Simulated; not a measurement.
# Rh2YGe2, a composed functional: a self-consistent calculation at fixed positions

Program: an electronic-structure code (development build), plane waves with its own PAW datasets. The cell is a known structure type with other elements put in, at an estimated volume. It was generated, and needn't be a real material.

## Input

Lengths are in Å, energies in eV and positions fractional. Keys for the starting density, mixing and convergence are left out.

```yaml
crystal:
  lattice:
    - [0.0, 4.22532, 0.0]
    - [4.22532, 0.0, 0.0]
    - [2.11266, 2.11266, -4.966708]
  atoms:
    - { symbol: Rh, position: [0.75, 0.25, 0.5] }
    - { symbol: Rh, position: [0.25, 0.75, 0.5] }
    - { symbol: "Y", position: [0.0, 0.0, 0.0] }
    - { symbol: Ge, position: [0.375, 0.375, 0.25] }
    - { symbol: Ge, position: [0.625, 0.625, 0.75] }
kpoints:
  mp_grid: { grid: [5, 5, 4], shift: [0.5, 0.5, 0.5] }
magnetization:
  spin_polarized: false
scf:
  occupations: { method: fermi_dirac }
  lower_state_search: "off"
hamiltonian:
  pseudopotentials: { kind: paw }
  xc: { exchange: r2scan, correlation: pbe }
basis:
  ecutwfc: 500
```

## Result

- Free energy: -25298.0979 eV per cell, -5059.6196 eV per atom (its zero depends on the PAW datasets)
- Energy extrapolated to zero smearing: -25298.0475 eV per cell
- Valence electrons: 73
- k-points at the start of the run: 30
- Spin: not polarised

Electrons near each atom are the smooth valence density's integral over a sphere (radii in Å: Rh 1.40, Y 1.40, Ge 1.40). The spheres may overlap, only waves up to 11 Å⁻¹ are summed, and the values aren't ionic charges.

| Atom | Electrons |
|---|---|
| Rh 1 | 16.55 |
| Rh 2 | 16.55 |
| Y 3 | 8.74 |
| Ge 4 | 13.44 |
| Ge 5 | 13.44 |

Long-wave Fourier components of the smooth valence density, as its integral over the cell times exp(-iG·r), in electrons:

| h k l | d, Å | Re | Im |
|---|---|---|---|
| 0 0 1 | 4.967 | -20.5 | 0.00 |
| 0 1 0 | 3.888 | -8.87 | 0.00 |
| 0 1 1 | 3.888 | -8.87 | 0.00 |
| 1 0 0 | 3.888 | -8.87 | 0.00 |
| 1 0 1 | 3.888 | -8.87 | 0.00 |
| 1 1 1 | 2.988 | 2.98 | 0.00 |
| 1 -1 0 | 2.988 | 2.98 | 0.00 |
| 0 1 2 | 2.606 | 16.9 | 0.00 |
| 0 1 -1 | 2.606 | 16.9 | 0.00 |
| 1 0 2 | 2.606 | 16.9 | 0.00 |
| 1 0 -1 | 2.606 | 16.9 | 0.00 |
| 1 1 0 | 2.560 | 22.7 | 0.00 |
| 1 1 2 | 2.560 | 22.7 | 0.00 |
| 1 -1 1 | 2.560 | 22.7 | 0.00 |

This state isn't known to be the ground state.
